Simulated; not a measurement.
# Cl4Zn7BN4, PBE: a self-consistent calculation at fixed positions

Program: an electronic-structure code (development build), plane waves with its own PAW datasets. The cell is a crystal's, with a point defect. It was generated, and needn't be a real material.

## Input

Lengths are in Å, energies in eV and positions fractional. Keys for the starting density, mixing and convergence are left out.

```yaml
crystal:
  lattice:
    - [6.139715, -0.005867, -0.037654]
    - [-0.007214, 7.674117, 0.012402]
    - [-0.036879, 0.009879, 6.09174]
  atoms:
    - { symbol: Cl, position: [0.43533, 0.377503, 0.372522] }
    - { symbol: Cl, position: [0.577935, 0.627865, 0.898413] }
    - { symbol: Cl, position: [0.069164, 0.857038, 0.89682] }
    - { symbol: Cl, position: [0.914779, 0.099048, 0.391123] }
    - { symbol: Zn, position: [0.614251, 0.693592, 0.328779] }
    - { symbol: Zn, position: [0.394782, 0.308978, 0.843331] }
    - { symbol: B, position: [0.86854, 0.187952, 0.846293] }
    - { symbol: Zn, position: [0.134636, 0.828726, 0.33556] }
    - { symbol: Zn, position: [0.494385, 0.980923, 0.643643] }
    - { symbol: Zn, position: [0.522464, 0.014796, 0.156985] }
    - { symbol: Zn, position: [0.998154, 0.479866, 0.180161] }
    - { symbol: Zn, position: [0.974246, 0.52409, 0.643542] }
    - { symbol: "N", position: [0.426315, 0.883028, 0.358258] }
    - { symbol: "N", position: [0.564436, 0.121126, 0.857739] }
    - { symbol: "N", position: [0.060931, 0.375515, 0.869001] }
    - { symbol: "N", position: [0.91526, 0.63658, 0.383855] }
kpoints:
  mp_grid: { grid: [3, 3, 3], shift: [0.0, 0.5, 0.0] }
magnetization:
  spin_polarized: false
scf:
  occupations: { method: gaussian, width: 0.0369 }
  lower_state_search: "off"
hamiltonian:
  pseudopotentials: { kind: paw }
  xc: pbe
basis:
  ecutwfc: 420
```

## Result

- Free energy: -29244.5629 eV per cell, -1827.7852 eV per atom (its zero depends on the PAW datasets)
- Energy extrapolated to zero smearing: -29244.5599 eV per cell
- Valence electrons: 135
- k-points at the start of the run: 14
- Spin: not polarised

Electrons near each atom are the smooth valence density's integral over a sphere (radii in Å: Cl 1.28, Zn 1.40, B 1.15, N 1.02). The spheres may overlap, only waves up to 11 Å⁻¹ are summed, and the values aren't ionic charges.

| Atom | Electrons |
|---|---|
| Cl 1 | 6.16 |
| Cl 2 | 6.17 |
| Cl 3 | 6.13 |
| Cl 4 | 6.17 |
| Zn 5 | 11.66 |
| Zn 6 | 11.52 |
| B 7 | 2.13 |
| Zn 8 | 11.60 |
| Zn 9 | 11.82 |
| Zn 10 | 11.89 |
| Zn 11 | 11.48 |
| Zn 12 | 11.77 |
| N 13 | 5.17 |
| N 14 | 5.02 |
| N 15 | 4.76 |
| N 16 | 5.02 |

Long-wave Fourier components of the smooth valence density, as its integral over the cell times exp(-iG·r), in electrons:

| h k l | d, Å | Re | Im |
|---|---|---|---|
| 0 1 0 | 7.674 | -0.89 | 9.75 |
| 1 0 0 | 6.139 | -8.08 | -1.53 |
| 0 0 1 | 6.091 | -5.70 | -10.2 |
| 1 -1 0 | 4.798 | -23.7 | -9.90 |
| 1 1 0 | 4.790 | -32.4 | 2.50 |
| 0 1 1 | 4.779 | 18.7 | -18.1 |
| 0 1 -1 | 4.764 | -22.9 | -11.5 |
| 1 0 -1 | 4.351 | -8.09 | 1.54 |
| 1 0 1 | 4.298 | -1.19 | -6.94 |
| 0 2 0 | 3.837 | 16.5 | 7.01 |
| 1 -1 -1 | 3.791 | 1.47 | -0.15 |
| 1 1 -1 | 3.779 | 9.33 | 13.0 |
| 1 1 1 | 3.752 | -11.9 | 1.74 |
| 1 -1 1 | 3.748 | 5.57 | 3.95 |

This state isn't known to be the ground state.
